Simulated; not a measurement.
# SeEu, PBE +U with spin-orbit coupling: a self-consistent calculation at fixed positions

Program: an electronic-structure code (development build), plane waves with its own PAW datasets. The cell is a known structure type with other elements put in, at an estimated volume. It was generated, and needn't be a real material.

## Input

Lengths are in Å, energies in eV and positions fractional. Keys for the starting density, mixing and convergence are left out.

```yaml
crystal:
  lattice:
    - [0.0, 3.03454, 3.03454]
    - [3.03454, 0.0, 3.03454]
    - [3.03454, 3.03454, 0.0]
  atoms:
    - { symbol: Se, position: [0.5, 0.5, 0.5] }
    - { symbol: Eu, position: [0.0, 0.0, 0.0], spin: 7, spin_axis: [0.0, 0.70711, 0.70711] }
kpoints:
  mp_grid: { grid: [5, 5, 5], shift: [0.0, 0.0, 0.0] }
magnetization:
  noncollinear: true
  spin_orbit: true
scf:
  occupations: { method: methfessel_paxton, width: 0.0614 }
hamiltonian:
  pseudopotentials: { kind: paw_fr }
  xc: pbe
  hubbard:
    projectors: all-electron-ortho-atomic
    sites: [{ species: Eu, l: f, u_eff: 2.2 }]
basis:
  ecutwfc: 420
```

## Result

- Free energy: -14248.9115 eV per cell, -7124.4557 eV per atom (its zero depends on the PAW datasets)
- Energy extrapolated to zero smearing: -14248.9113 eV per cell
- Valence electrons: 33
- k-points at the start of the run: 27
- Spin: spinor wavefunctions
- Total spin moment of the cell: about (0.0, 4.9, 4.9) μB

Electrons near each atom are the smooth valence density's integral over a sphere (radii in Å: Se 1.40, Eu 1.40). The spheres may overlap, only waves up to 11 Å⁻¹ are summed, and the values aren't ionic charges. The spin moments are the program's own, under a smooth weight round each atom that overlaps its neighbours', so an atom can show some of a neighbour's spin and they needn't add up to the total.

| Atom | Electrons | Spin moment (x, y, z), μB |
|---|---|---|
| Se 1 | 15.13 | 0.00, -0.03, -0.03 |
| Eu 2 | 14.83 | 0.00, 4.55, 4.55 |

Eigenvalues of the Hubbard occupation matrices (spin and orbital together):

- Eu 2 4f: 0.00 0.00 0.00 0.00 0.01 0.01 0.01 0.96 0.98 0.98 0.99 0.99 0.99 0.99

Long-wave Fourier components of the smooth valence density, as its integral over the cell times exp(-iG·r), in electrons:

| h k l | d, Å | Re | Im |
|---|---|---|---|
| 0 0 1 | 3.504 | -0.99 | 0.00 |
| 0 1 0 | 3.504 | -0.99 | 0.00 |
| 1 0 0 | 3.504 | -0.99 | 0.00 |
| 1 1 1 | 3.504 | -0.99 | 0.00 |
| 0 1 1 | 3.034 | 20.9 | 0.00 |
| 1 0 1 | 3.034 | 20.9 | 0.00 |
| 1 1 0 | 3.034 | 20.9 | 0.00 |
| 0 1 -1 | 2.146 | 15.0 | 0.00 |
| 1 0 -1 | 2.146 | 15.0 | 0.00 |
| 1 1 2 | 2.146 | 15.0 | 0.00 |
| 1 2 1 | 2.146 | 15.0 | 0.00 |
| 1 -1 0 | 2.146 | 15.0 | 0.00 |
| 2 1 1 | 2.146 | 15.0 | 0.00 |
| 0 1 2 | 1.830 | -1.82 | 0.00 |

This state isn't known to be the ground state.
